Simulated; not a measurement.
# Be, PBE: a self-consistent calculation at fixed positions

Program: an electronic-structure code (development build), plane waves with its own PAW datasets. The system is an isolated atom, molecule or cluster in a periodic box.

## Input

Lengths are in Å, energies in eV and positions fractional. Keys for the starting density, mixing and convergence are left out.

```yaml
crystal:
  lattice:
    - [10.124195, 0.0, 0.0]
    - [0.0, 8.485241, 0.0]
    - [0.0, 0.0, 11.033498]
  atoms:
    - { symbol: Be, position: [0.431558, 0.095848, 0.852232] }
kpoints:
  mp_grid: { grid: [1, 1, 1], shift: [0.0, 0.0, 0.0] }
magnetization:
  spin_polarized: false
scf:
  occupations: { method: gaussian, width: 0.125 }
  lower_state_search: "off"
hamiltonian:
  pseudopotentials: { kind: paw }
  xc: pbe
basis:
  ecutwfc: 420
```

## Result

- Free energy: -89.0383 eV per cell, -89.0383 eV per atom (its zero depends on the PAW datasets)
- Energy extrapolated to zero smearing: -89.0383 eV per cell
- Valence electrons: 2
- k-points at the start of the run: 1
- Spin: not polarised

Electrons near each atom are the smooth valence density's integral over a sphere (radii in Å: Be 1.31). The spheres may overlap, only waves up to 11 Å⁻¹ are summed, and the values aren't ionic charges.

| Atom | Electrons |
|---|---|
| Be 1 | 1.04 |

Long-wave Fourier components of the smooth valence density, as its integral over the cell times exp(-iG·r), in electrons:

| h k l | d, Å | Re | Im |
|---|---|---|---|
| 0 0 1 | 11.034 | 1.06 | 1.42 |
| 1 0 0 | 10.124 | -1.57 | -0.72 |
| 0 1 0 | 8.485 | 1.34 | -0.92 |
| 1 0 1 | 7.460 | -0.32 | -1.50 |
| 1 0 -1 | 7.460 | -1.35 | 0.73 |
| 0 1 1 | 6.726 | 1.37 | 0.46 |
| 0 1 -1 | 6.726 | 0.06 | -1.44 |
| 1 1 0 | 6.503 | -1.39 | 0.24 |
| 1 -1 0 | 6.503 | -0.72 | -1.21 |
| 1 1 1 | 5.603 | -0.91 | -0.86 |
| 1 1 -1 | 5.603 | -0.57 | 1.12 |
| 1 -1 1 | 5.603 | 0.48 | -1.16 |
| 1 -1 -1 | 5.603 | -1.25 | -0.13 |
| 0 0 2 | 5.517 | -0.35 | 1.19 |

This state isn't known to be the ground state.
